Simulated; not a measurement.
# Ir3Cr, PBEsol with spin-orbit coupling: a self-consistent calculation at fixed positions

Program: an electronic-structure code (development build), plane waves with its own PAW datasets. The cell is a known structure type with other elements put in, then strained and with its atoms displaced. It was generated, and needn't be a real material.

## Input

Lengths are in Å, energies in eV and positions fractional. Keys for the starting density, mixing and convergence are left out.

```yaml
crystal:
  lattice:
    - [3.744189, 0.022492, 0.122237]
    - [0.022492, 3.744954, 0.026119]
    - [0.122237, 0.026119, 3.863163]
  atoms:
    - { symbol: Ir, position: [0.983527, 0.480008, 0.464407] }
    - { symbol: Ir, position: [0.48226, 0.034233, 0.495688] }
    - { symbol: Ir, position: [0.504989, 0.505127, 0.998283] }
    - { symbol: Cr, position: [0.989624, 0.999999, 0.023509] }
kpoints:
  mp_grid: { grid: [5, 5, 5], shift: [0.5, 0.0, 0.5] }
magnetization:
  noncollinear: true
  spin_orbit: true
scf:
  occupations: { method: fermi_dirac }
hamiltonian:
  pseudopotentials: { kind: paw_fr }
  xc: pbesol
basis:
  ecutwfc: 420
```

## Result

- Free energy: -38840.4156 eV per cell, -9710.1039 eV per atom (its zero depends on the PAW datasets)
- Energy extrapolated to zero smearing: -38840.3472 eV per cell
- Valence electrons: 65
- k-points at the start of the run: 63
- Spin: spinor wavefunctions, with every site's spin moment under 0.01 μB

Electrons near each atom are the smooth valence density's integral over a sphere (radii in Å: Ir 1.40, Cr 1.40). The spheres may overlap, only waves up to 11 Å⁻¹ are summed, and the values aren't ionic charges.

| Atom | Electrons |
|---|---|
| Ir 1 | 16.40 |
| Ir 2 | 16.36 |
| Ir 3 | 16.32 |
| Cr 4 | 13.88 |

Long-wave Fourier components of the smooth valence density, as its integral over the cell times exp(-iG·r), in electrons:

| h k l | d, Å | Re | Im |
|---|---|---|---|
| 0 0 1 | 3.857 | -1.10 | -4.51 |
| 0 1 0 | 3.744 | -1.38 | -3.66 |
| 1 0 0 | 3.738 | -1.22 | 0.98 |
| 1 0 1 | 2.775 | 0.11 | -2.24 |
| 0 1 1 | 2.704 | -0.65 | 3.61 |
| 0 1 -1 | 2.669 | -0.01 | 2.91 |
| 1 1 0 | 2.661 | 0.12 | -1.07 |
| 1 -1 0 | 2.631 | 0.36 | -2.00 |
| 1 0 -1 | 2.602 | -0.19 | 3.90 |
| 1 1 1 | 2.249 | 27.2 | 1.51 |
| 1 -1 1 | 2.211 | 26.7 | 3.13 |
| 1 -1 -1 | 2.138 | 25.3 | 1.75 |
| 1 1 -1 | 2.136 | 25.7 | 0.23 |
| 0 0 2 | 1.928 | 21.2 | 0.84 |

A later search on this cell and these settings reached a state 17 meV per atom lower, so the state above isn't the ground state.
